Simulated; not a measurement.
# La4Ni4Sn4, RPBE: a self-consistent calculation at fixed positions

Program: an electronic-structure code (development build), plane waves with its own PAW datasets. The cell is a known structure type with other elements put in, then strained and with its atoms displaced. It was generated, and needn't be a real material.

## Input

Lengths are in Å, energies in eV and positions fractional. Keys for the starting density, mixing and convergence are left out.

```yaml
crystal:
  lattice:
    - [7.709788, -0.182305, -0.044672]
    - [-0.184118, 8.117357, 0.304273]
    - [-0.027252, 0.18379, 4.389178]
  atoms:
    - { symbol: La, position: [0.44879, 0.216518, 0.732202] }
    - { symbol: La, position: [0.513694, 0.806742, 0.245161] }
    - { symbol: La, position: [0.016047, 0.688185, 0.211151] }
    - { symbol: La, position: [0.944186, 0.314141, 0.730215] }
    - { symbol: Ni, position: [0.754443, 0.569811, 0.727188] }
    - { symbol: Ni, position: [0.312763, 0.433764, 0.22986] }
    - { symbol: Ni, position: [0.805823, 0.096618, 0.30265] }
    - { symbol: Ni, position: [0.177069, 0.906747, 0.796269] }
    - { symbol: Sn, position: [0.842946, 0.892965, 0.790178] }
    - { symbol: Sn, position: [0.160976, 0.120615, 0.234463] }
    - { symbol: Sn, position: [0.682148, 0.381832, 0.270346] }
    - { symbol: Sn, position: [0.306417, 0.608138, 0.71085] }
kpoints:
  mp_grid: { grid: [3, 3, 4], shift: [0.5, 0.0, 0.0] }
magnetization:
  spin_polarized: false
scf:
  occupations: { method: fermi_dirac, width: 0.0999 }
  lower_state_search: "off"
hamiltonian:
  pseudopotentials: { kind: paw }
  xc: rpbe
basis:
  ecutwfc: 420
```

## Result

- Free energy: -72553.4576 eV per cell, -6046.1215 eV per atom (its zero depends on the PAW datasets)
- Energy extrapolated to zero smearing: -72553.2943 eV per cell
- Valence electrons: 172
- k-points at the start of the run: 19
- Spin: not polarised

Electrons near each atom are the smooth valence density's integral over a sphere (radii in Å: La 1.40, Ni 1.38, Sn 1.40). The spheres may overlap, only waves up to 11 Å⁻¹ are summed, and the values aren't ionic charges.

| Atom | Electrons |
|---|---|
| La 1 | 8.31 |
| La 2 | 8.22 |
| La 3 | 8.39 |
| La 4 | 8.44 |
| Ni 5 | 17.59 |
| Ni 6 | 17.57 |
| Ni 7 | 17.59 |
| Ni 8 | 17.59 |
| Sn 9 | 12.48 |
| Sn 10 | 12.36 |
| Sn 11 | 12.53 |
| Sn 12 | 12.48 |

Long-wave Fourier components of the smooth valence density, as its integral over the cell times exp(-iG·r), in electrons:

| h k l | d, Å | Re | Im |
|---|---|---|---|
| 0 1 0 | 8.091 | -4.99 | -1.74 |
| 1 0 0 | 7.703 | 11.4 | 1.63 |
| 1 -1 0 | 5.711 | 17.0 | -5.04 |
| 1 1 0 | 5.456 | 27.5 | 3.94 |
| 0 0 1 | 4.379 | -0.88 | -0.23 |
| 0 2 0 | 4.045 | 18.5 | 0.87 |
| 0 1 1 | 3.985 | -27.6 | 6.30 |
| 2 0 0 | 3.852 | -48.5 | 13.7 |
| 1 0 -1 | 3.822 | 4.86 | -18.8 |
| 1 0 1 | 3.792 | 2.77 | -1.69 |
| 0 1 -1 | 3.730 | 37.4 | 6.69 |
| 1 -2 0 | 3.651 | -8.39 | 5.90 |
| 1 -1 -1 | 3.585 | -24.9 | -4.36 |
| 2 -1 0 | 3.541 | 5.51 | -13.2 |

This state isn't known to be the ground state.
